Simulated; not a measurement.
# Cu2Si2Sr, PBE with spin-orbit coupling: a self-consistent calculation at fixed positions

Program: an electronic-structure code (development build), plane waves with its own PAW datasets. The cell is strained, with displaced atoms. It was generated, and needn't be a real material.

## Input

Lengths are in Å, energies in eV and positions fractional. Keys for the starting density, mixing and convergence are left out.

```yaml
crystal:
  lattice:
    - [0.093941, 4.235292, 0.001842]
    - [4.24111, 0.093941, -0.169587]
    - [2.369415, 2.162424, -4.892693]
  atoms:
    - { symbol: Cu, position: [0.754722, 0.252081, 0.493105], spin: 1, spin_axis: [0.40499, 0.36961, -0.83628] }
    - { symbol: Cu, position: [0.230317, 0.688824, 0.516323], spin: 1, spin_axis: [0.40499, 0.36961, -0.83628] }
    - { symbol: Si, position: [0.365333, 0.44016, 0.257915] }
    - { symbol: Si, position: [0.645047, 0.65468, 0.738003] }
    - { symbol: Sr, position: [0.947679, 0.980143, 0.069653] }
kpoints:
  mp_grid: { grid: [5, 5, 4], shift: [0.5, 0.0, 0.0] }
magnetization:
  noncollinear: true
  spin_orbit: true
scf:
  occupations: { method: fermi_dirac }
hamiltonian:
  pseudopotentials: { kind: paw_fr }
  xc: pbe
basis:
  ecutwfc: 420
```

## Result

- Free energy: -18068.1842 eV per cell, -3613.6368 eV per atom (its zero depends on the PAW datasets)
- Energy extrapolated to zero smearing: -18068.1519 eV per cell
- Valence electrons: 56
- k-points at the start of the run: 100
- Spin: spinor wavefunctions, with every site's spin moment under 0.01 μB

Electrons near each atom are the smooth valence density's integral over a sphere (radii in Å: Cu 1.40, Si 1.40, Sr 1.40). The spheres may overlap, only waves up to 11 Å⁻¹ are summed, and the values aren't ionic charges.

| Atom | Electrons |
|---|---|
| Cu 1 | 18.83 |
| Cu 2 | 18.90 |
| Si 3 | 3.65 |
| Si 4 | 3.50 |
| Sr 5 | 8.20 |

Long-wave Fourier components of the smooth valence density, as its integral over the cell times exp(-iG·r), in electrons:

| h k l | d, Å | Re | Im |
|---|---|---|---|
| 0 0 1 | 4.797 | -27.7 | -2.03 |
| 0 1 1 | 3.991 | 7.73 | -0.63 |
| 1 0 0 | 3.877 | 5.76 | 2.16 |
| 1 0 1 | 3.867 | 3.12 | -0.61 |
| 0 1 0 | 3.756 | -3.03 | 0.41 |
| 1 1 1 | 3.059 | -21.3 | -6.52 |
| 1 -1 0 | 2.926 | -22.1 | 5.43 |
| 0 1 2 | 2.657 | 2.61 | -3.26 |
| 1 1 2 | 2.648 | 30.1 | 3.20 |
| 1 -1 -1 | 2.567 | 29.3 | -0.81 |
| 1 0 -1 | 2.556 | -0.35 | 2.21 |
| 1 0 2 | 2.547 | 2.16 | -1.89 |
| 1 1 0 | 2.516 | 28.1 | 7.50 |
| 0 1 -1 | 2.455 | 10.4 | 3.07 |

This state isn't known to be the ground state.
